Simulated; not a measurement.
# Zr2Lu2Cu2Te6, PBEsol: a self-consistent calculation at fixed positions

Program: an electronic-structure code (development build), plane waves with its own PAW datasets. The cell is a slab in vacuum. It was generated, and needn't be a real material.

## Input

Lengths are in Å, energies in eV and positions fractional. Keys for the starting density, mixing and convergence are left out.

```yaml
crystal:
  lattice:
    - [10.724619, 0.0, 0.0]
    - [-0.167377, 4.155612, 0.0]
    - [0.0, 0.0, 21.26020848]
  atoms:
    - { symbol: Zr, position: [0.254721, 0.142609, 0.62010862] }
    - { symbol: Zr, position: [0.776704, 0.571399, 0.64515196] }
    - { symbol: Lu, position: [0.503145, 0.152273, 0.44995338] }
    - { symbol: Lu, position: [0.015619, 0.148362, 0.44411999] }
    - { symbol: Cu, position: [0.25649, 0.625585, 0.48326846] }
    - { symbol: Cu, position: [0.736194, 0.691653, 0.40497643] }
    - { symbol: Te, position: [0.453833, 0.639183, 0.52945477] }
    - { symbol: Te, position: [0.985136, 0.698584, 0.35484804] }
    - { symbol: Te, position: [0.557102, 0.626217, 0.37033915] }
    - { symbol: Te, position: [0.018424, 0.629482, 0.51894584] }
    - { symbol: Te, position: [0.256953, 0.080625, 0.39402922] }
    - { symbol: Te, position: [0.751272, 0.146244, 0.49366128] }
kpoints:
  mp_grid: { grid: [2, 4, 1], shift: [0.5, 0.5, 0.0] }
magnetization:
  spin_polarized: false
scf:
  occupations: { method: fermi_dirac }
hamiltonian:
  pseudopotentials: { kind: paw }
  xc: pbesol
basis:
  ecutwfc: 420
efield:
  axis: 3
  dipole_correction: true
```

## Result

- Free energy: -92059.6008 eV per cell, -7671.6334 eV per atom (its zero depends on the PAW datasets)
- Energy extrapolated to zero smearing: -92059.2957 eV per cell
- Valence electrons: 208
- k-points at the start of the run: 4
- Spin: not polarised

Electrons near each atom are the smooth valence density's integral over a sphere (radii in Å: Zr 1.40, Lu 1.40, Cu 1.40, Te 1.40). The spheres may overlap, only waves up to 11 Å⁻¹ are summed, and the values aren't ionic charges.

| Atom | Electrons |
|---|---|
| Zr 1 | 9.61 |
| Zr 2 | 9.62 |
| Lu 3 | 23.23 |
| Lu 4 | 23.27 |
| Cu 5 | 18.60 |
| Cu 6 | 18.89 |
| Te 7 | 14.32 |
| Te 8 | 14.17 |
| Te 9 | 14.61 |
| Te 10 | 14.31 |
| Te 11 | 14.16 |
| Te 12 | 14.14 |

Long-wave Fourier components of the smooth valence density, as its integral over the cell times exp(-iG·r), in electrons:

| h k l | d, Å | Re | Im |
|---|---|---|---|
| 0 0 1 | 21.260 | -177 | -41.0 |
| 1 0 0 | 10.716 | -0.02 | -1.41 |
| 0 0 2 | 10.630 | 104 | 65.7 |
| 1 0 1 | 9.569 | 5.77 | 3.83 |
| 1 0 -1 | 9.569 | -2.19 | 5.14 |
| 1 0 2 | 7.547 | -12.3 | -11.0 |
| 1 0 -2 | 7.547 | 2.87 | -10.4 |
| 0 0 3 | 7.087 | -31.9 | -66.7 |
| 1 0 3 | 5.911 | 13.6 | 16.5 |
| 1 0 -3 | 5.911 | -4.56 | 12.2 |
| 2 0 0 | 5.358 | 11.7 | -3.78 |
| 0 0 4 | 5.315 | -5.48 | 49.2 |
| 2 0 1 | 5.196 | -22.9 | -17.8 |
| 2 0 -1 | 5.196 | -1.76 | 23.5 |

This state isn't known to be the ground state.
